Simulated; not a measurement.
# AlPd3B, PBE: a self-consistent calculation at fixed positions

Program: an electronic-structure code (development build), plane waves with its own PAW datasets. The cell is a known structure type with other elements put in, at an estimated volume. It was generated, and needn't be a real material.

## Input

Lengths are in Å, energies in eV and positions fractional. Keys for the starting density, mixing and convergence are left out.

```yaml
crystal:
  lattice:
    - [3.866525, 0.0, 0.0]
    - [0.0, 3.866525, 0.0]
    - [0.0, 0.0, 3.866525]
  atoms:
    - { symbol: Al, position: [0.0, 0.0, 0.0] }
    - { symbol: Pd, position: [0.0, 0.5, 0.5] }
    - { symbol: Pd, position: [0.5, 0.0, 0.5] }
    - { symbol: Pd, position: [0.5, 0.5, 0.0] }
    - { symbol: B, position: [0.5, 0.5, 0.5] }
kpoints:
  mp_grid: { grid: [5, 5, 5], shift: [0.0, 0.0, 0.0] }
magnetization:
  spin_polarized: false
scf:
  occupations: { method: fermi_dirac }
  lower_state_search: "off"
hamiltonian:
  pseudopotentials: { kind: paw }
  xc: pbe
basis:
  ecutwfc: 420
```

## Result

- Free energy: -21611.6894 eV per cell, -4322.3379 eV per atom (its zero depends on the PAW datasets)
- Energy extrapolated to zero smearing: -21611.6434 eV per cell
- Valence electrons: 60
- k-points at the start of the run: 10
- Spin: not polarised

Electrons near each atom are the smooth valence density's integral over a sphere (radii in Å: Al 1.40, Pd 1.40, B 1.15). The spheres may overlap, only waves up to 11 Å⁻¹ are summed, and the values aren't ionic charges.

| Atom | Electrons |
|---|---|
| Al 1 | 2.23 |
| Pd 2 | 18.07 |
| Pd 3 | 18.07 |
| Pd 4 | 18.07 |
| B 5 | 4.39 |

Long-wave Fourier components of the smooth valence density, as its integral over the cell times exp(-iG·r), in electrons:

| h k l | d, Å | Re | Im |
|---|---|---|---|
| 0 0 1 | 3.866 | -14.5 | 0.00 |
| 0 1 0 | 3.866 | -14.5 | 0.00 |
| 1 0 0 | 3.866 | -14.5 | 0.00 |
| 0 1 1 | 2.734 | -9.30 | 0.00 |
| 0 1 -1 | 2.734 | -9.30 | 0.00 |
| 1 0 1 | 2.734 | -9.30 | 0.00 |
| 1 0 -1 | 2.734 | -9.30 | 0.00 |
| 1 1 0 | 2.734 | -9.30 | 0.00 |
| 1 -1 0 | 2.734 | -9.30 | 0.00 |
| 1 1 1 | 2.232 | 24.9 | 0.00 |
| 1 1 -1 | 2.232 | 24.9 | 0.00 |
| 1 -1 1 | 2.232 | 24.9 | 0.00 |
| 1 -1 -1 | 2.232 | 24.9 | 0.00 |
| 0 0 2 | 1.933 | 21.3 | 0.00 |

This state isn't known to be the ground state.
